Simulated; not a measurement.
# Ag6S8P2, a composed functional: a self-consistent calculation at fixed positions

Program: an electronic-structure code (development build), plane waves with its own PAW datasets. The cell is a slab in vacuum. It was generated, and needn't be a real material.

## Input

Lengths are in Å, energies in eV and positions fractional. Keys for the starting density, mixing and convergence are left out.

```yaml
crystal:
  lattice:
    - [9.569388, 0.0, 0.0]
    - [4.213491, 9.138174, 0.0]
    - [0.0, 0.0, 20.38050216]
  atoms:
    - { symbol: Ag, position: [0.642969, 0.50936, 0.41706529] }
    - { symbol: Ag, position: [0.46688, 0.101881, 0.46419901] }
    - { symbol: Ag, position: [0.518968, 0.425979, 0.54830829] }
    - { symbol: Ag, position: [0.039694, 0.498979, 0.53987546] }
    - { symbol: Ag, position: [0.314396, 0.865075, 0.4530142] }
    - { symbol: Ag, position: [0.871157, 0.807816, 0.45164639] }
    - { symbol: S, position: [0.889105, 0.254823, 0.42702455] }
    - { symbol: S, position: [0.230067, 0.331711, 0.44956288] }
    - { symbol: S, position: [0.038132, 0.907816, 0.51139695] }
    - { symbol: S, position: [0.437045, 0.931435, 0.54635635] }
    - { symbol: S, position: [0.00586, 0.22546, 0.56582356] }
    - { symbol: S, position: [0.387458, 0.563911, 0.45271646] }
    - { symbol: S, position: [0.681356, 0.190825, 0.53323406] }
    - { symbol: S, position: [0.786923, 0.631583, 0.49313389] }
    - { symbol: P, position: [0.882764, 0.164721, 0.5069341] }
    - { symbol: P, position: [0.659667, 0.749772, 0.58293471] }
kpoints:
  mp_grid: { grid: [2, 2, 1], shift: [0.5, 0.5, 0.0] }
magnetization:
  spin_polarized: false
scf:
  occupations: { method: fermi_dirac }
  lower_state_search: "off"
hamiltonian:
  pseudopotentials: { kind: paw }
  xc: { exchange: { pbe: 0.26, rpbe: 0.74 }, correlation: pbesol }
efield:
  axis: 3
  dipole_correction: true
basis:
  ecutwfc: 420
```

## Result

- Free energy: -54407.4121 eV per cell, -3400.4633 eV per atom (its zero depends on the PAW datasets)
- Energy extrapolated to zero smearing: -54407.2382 eV per cell
- Valence electrons: 172
- k-points at the start of the run: 2
- Spin: not polarised

Electrons near each atom are the smooth valence density's integral over a sphere (radii in Å: Ag 1.40, S 1.32, P 1.39). The spheres may overlap, only waves up to 11 Å⁻¹ are summed, and the values aren't ionic charges.

| Atom | Electrons |
|---|---|
| Ag 1 | 17.97 |
| Ag 2 | 17.92 |
| Ag 3 | 18.10 |
| Ag 4 | 17.90 |
| Ag 5 | 17.86 |
| Ag 6 | 17.96 |
| S 7 | 5.57 |
| S 8 | 5.01 |
| S 9 | 5.15 |
| S 10 | 5.23 |
| S 11 | 5.43 |
| S 12 | 5.18 |
| S 13 | 5.71 |
| S 14 | 5.38 |
| P 15 | 5.97 |
| P 16 | 4.20 |

Long-wave Fourier components of the smooth valence density, as the integral over the cell of the density times exp(-iG·r), in electrons:

| h k l | d, Å | Re | Im |
|---|---|---|---|
| 0 0 1 | 20.381 | -161 | -12.4 |
| 0 0 2 | 10.190 | 131 | 21.9 |
| 0 1 0 | 9.138 | -16.2 | 3.50 |
| 1 0 0 | 8.690 | -17.4 | 12.1 |
| 0 1 1 | 8.338 | 20.3 | -6.89 |
| 0 1 -1 | 8.338 | 7.00 | 0.18 |
| 1 1 0 | 8.256 | -1.24 | -7.24 |
| 1 0 1 | 7.994 | 18.0 | -4.42 |
| 1 0 -1 | 7.994 | 13.2 | -15.5 |
| 1 1 1 | 7.652 | -3.20 | 1.56 |
| 1 1 -1 | 7.652 | 7.78 | 7.84 |
| 0 1 2 | 6.803 | -19.6 | 11.5 |
| 0 1 -2 | 6.803 | 6.18 | -5.69 |
| 0 0 3 | 6.793 | -89.0 | -26.3 |

This state isn't known to be the ground state.
